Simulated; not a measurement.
# Pt12Hf4, a composed functional: a self-consistent calculation at fixed positions

Program: an electronic-structure code (development build), plane waves with its own PAW datasets. The cell is a slab in vacuum. It was generated, and needn't be a real material.

## Input

Lengths are in Å, energies in eV and positions fractional. Keys for the starting density, mixing and convergence are left out.

```yaml
crystal:
  lattice:
    - [9.314983, 0.0, 0.0]
    - [0.039685, 5.727385, 0.0]
    - [0.0, 0.0, 16.094047]
  atoms:
    - { symbol: Pt, position: [0.008271, 0.693122, 0.216276] }
    - { symbol: Pt, position: [0.492129, 0.459027, 0.03592] }
    - { symbol: Pt, position: [0.96325, 0.221724, 0.19266] }
    - { symbol: Pt, position: [0.464321, 0.722892, 0.18913] }
    - { symbol: Pt, position: [0.96607, 0.452334, 0.018447] }
    - { symbol: Pt, position: [0.506392, 0.202392, 0.187567] }
    - { symbol: Hf, position: [0.245827, 0.504339, 0.138342] }
    - { symbol: Hf, position: [0.74746, 0.930354, 0.244466] }
    - { symbol: Hf, position: [0.996969, 0.964304, 0.020197] }
    - { symbol: Hf, position: [0.466565, 0.948547, 0.029026] }
    - { symbol: Pt, position: [0.239395, 0.205842, 0.292602] }
    - { symbol: Pt, position: [0.767345, 0.452332, 0.219748] }
    - { symbol: Pt, position: [0.259021, 0.701402, 0.294255] }
    - { symbol: Pt, position: [0.745672, 0.277195, 0.085313] }
    - { symbol: Pt, position: [0.242953, 0.966928, 0.127885] }
    - { symbol: Pt, position: [0.769745, 0.693992, 0.067182] }
kpoints:
  mp_grid: { grid: [2, 3, 1], shift: [0.5, 0.5, 0.0] }
magnetization:
  spin_polarized: false
scf:
  occupations: { method: fermi_dirac }
  lower_state_search: "off"
hamiltonian:
  pseudopotentials: { kind: paw }
  xc: { exchange: r2scan, correlation: pbe }
basis:
  ecutwfc: 500
```

## Result

- Free energy: -213334.2167 eV per cell, -13333.3885 eV per atom (its zero depends on the PAW datasets)
- Energy extrapolated to zero smearing: -213333.9973 eV per cell
- Valence electrons: 320
- k-points at the start of the run: 3
- Spin: not polarised

Electrons near each atom are the smooth valence density's integral over a sphere (radii in Å: Pt 1.40, Hf 1.40). The spheres may overlap, only waves up to 11 Å⁻¹ are summed, and the values aren't ionic charges.

| Atom | Electrons |
|---|---|
| Pt 1 | 16.98 |
| Pt 2 | 16.96 |
| Pt 3 | 17.16 |
| Pt 4 | 17.11 |
| Pt 5 | 17.09 |
| Pt 6 | 16.90 |
| Hf 7 | 23.91 |
| Hf 8 | 23.69 |
| Hf 9 | 23.63 |
| Hf 10 | 23.68 |
| Pt 11 | 16.71 |
| Pt 12 | 17.37 |
| Pt 13 | 16.90 |
| Pt 14 | 17.30 |
| Pt 15 | 17.09 |
| Pt 16 | 17.15 |

Long-wave Fourier components of the smooth valence density, as its integral over the cell times exp(-iG·r), in electrons:

| h k l | d, Å | Re | Im |
|---|---|---|---|
| 0 0 1 | 16.094 | 163 | -206 |
| 1 0 0 | 9.315 | 4.81 | -2.22 |
| 1 0 1 | 8.062 | -7.53 | 12.5 |
| 1 0 -1 | 8.062 | 7.84 | 14.7 |
| 0 0 2 | 8.047 | -28.1 | -126 |
| 1 0 2 | 6.089 | 7.77 | 18.3 |
| 1 0 -2 | 6.089 | -11.7 | 2.57 |
| 0 1 0 | 5.727 | 2.11 | 11.3 |
| 0 1 1 | 5.396 | 7.74 | 7.03 |
| 0 1 -1 | 5.396 | -5.82 | 0.02 |
| 0 0 3 | 5.365 | 0.64 | 1.31 |
| 1 1 0 | 4.894 | 4.53 | -1.62 |
| 1 -1 0 | 4.864 | -14.1 | 4.14 |
| 1 1 1 | 4.682 | 15.3 | -13.6 |

This state isn't known to be the ground state.
